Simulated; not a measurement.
# Ga4ErV2, PBE: a self-consistent calculation at fixed positions

Program: an electronic-structure code (development build), plane waves with its own PAW datasets. The cell matches entry 1524857 of the Crystallography Open Database, at 0.999 times its volume per atom.

## Input

Lengths are in Å, energies in eV and positions fractional. Keys for the starting density, mixing and convergence are left out.

```yaml
crystal:
  lattice:
    - [-3.29178752, 3.29178752, 2.61793337]
    - [3.29178752, -3.29178752, 2.61793337]
    - [3.29178752, 3.29178752, -2.61793337]
  atoms:
    - { symbol: Ga, position: [0.302, 0.302, 0.604] }
    - { symbol: Ga, position: [0.302, 0.698, 0.0] }
    - { symbol: Ga, position: [0.698, 0.698, 0.396] }
    - { symbol: Ga, position: [0.698, 0.302, 0.0] }
    - { symbol: Er, position: [0.0, 0.0, 0.0] }
    - { symbol: V, position: [0.75, 0.25, 0.5] }
    - { symbol: V, position: [0.25, 0.75, 0.5] }
kpoints:
  mp_grid: { grid: [5, 5, 4], shift: [0.0, 0.0, 0.5] }
magnetization:
  spin_polarized: true
scf:
  occupations: { method: fermi_dirac, width: 0.0139 }
hamiltonian:
  pseudopotentials: { kind: paw }
  xc: pbe
basis:
  ecutwfc: 420
```

## Result

- Free energy: -33046.6650 eV per cell, -4720.9521 eV per atom (its zero depends on the PAW datasets)
- Energy extrapolated to zero smearing: -33046.6619 eV per cell
- Valence electrons: 100
- k-points at the start of the run: 50 (the crystal's symmetry wasn't imposed)
- Spin: collinear
- Total spin moment of the cell: about 3.1 μB

Electrons near each atom are the smooth valence density's integral over a sphere (radii in Å: Ga 1.40, Er 1.40, V 1.40). The spheres may overlap, only waves up to 11 Å⁻¹ are summed, and the values aren't ionic charges. The spin moments are the program's own, from other spheres that don't overlap.

| Atom | Electrons | Spin moment, μB |
|---|---|---|
| Ga 1 | 12.34 | 0.00 |
| Ga 2 | 12.35 | 0.00 |
| Ga 3 | 12.34 | 0.00 |
| Ga 4 | 12.35 | 0.00 |
| Er 5 | 20.05 | 2.65 |
| V 6 | 12.19 | 0.17 |
| V 7 | 12.19 | 0.17 |

Long-wave Fourier components of the smooth valence density, as its integral over the cell times exp(-iG·r), in electrons:

| h k l | d, Å | Re | Im |
|---|---|---|---|
| 0 0 1 | 4.655 | 1.20 | 0.00 |
| 1 -1 0 | 4.655 | 1.20 | 0.00 |
| 1 0 -1 | 4.098 | 3.69 | 0.00 |
| 0 1 0 | 4.098 | 3.69 | 0.00 |
| 0 1 -1 | 4.098 | 3.69 | 0.00 |
| 1 0 0 | 4.098 | 3.69 | 0.00 |
| 1 -1 1 | 3.292 | 2.76 | 0.00 |
| 1 -1 -1 | 3.292 | 2.76 | 0.00 |
| 1 1 -1 | 2.618 | 32.0 | 0.00 |
| 2 -1 0 | 2.566 | 21.3 | 0.00 |
| 2 -1 -1 | 2.566 | 21.3 | 0.00 |
| 0 1 1 | 2.566 | 21.3 | 0.00 |
| 0 1 -2 | 2.566 | 21.3 | 0.00 |
| 1 0 1 | 2.566 | 21.3 | 0.00 |

This state isn't known to be the ground state. An open f shell has many self-consistent states, and a run often ends in a higher one.
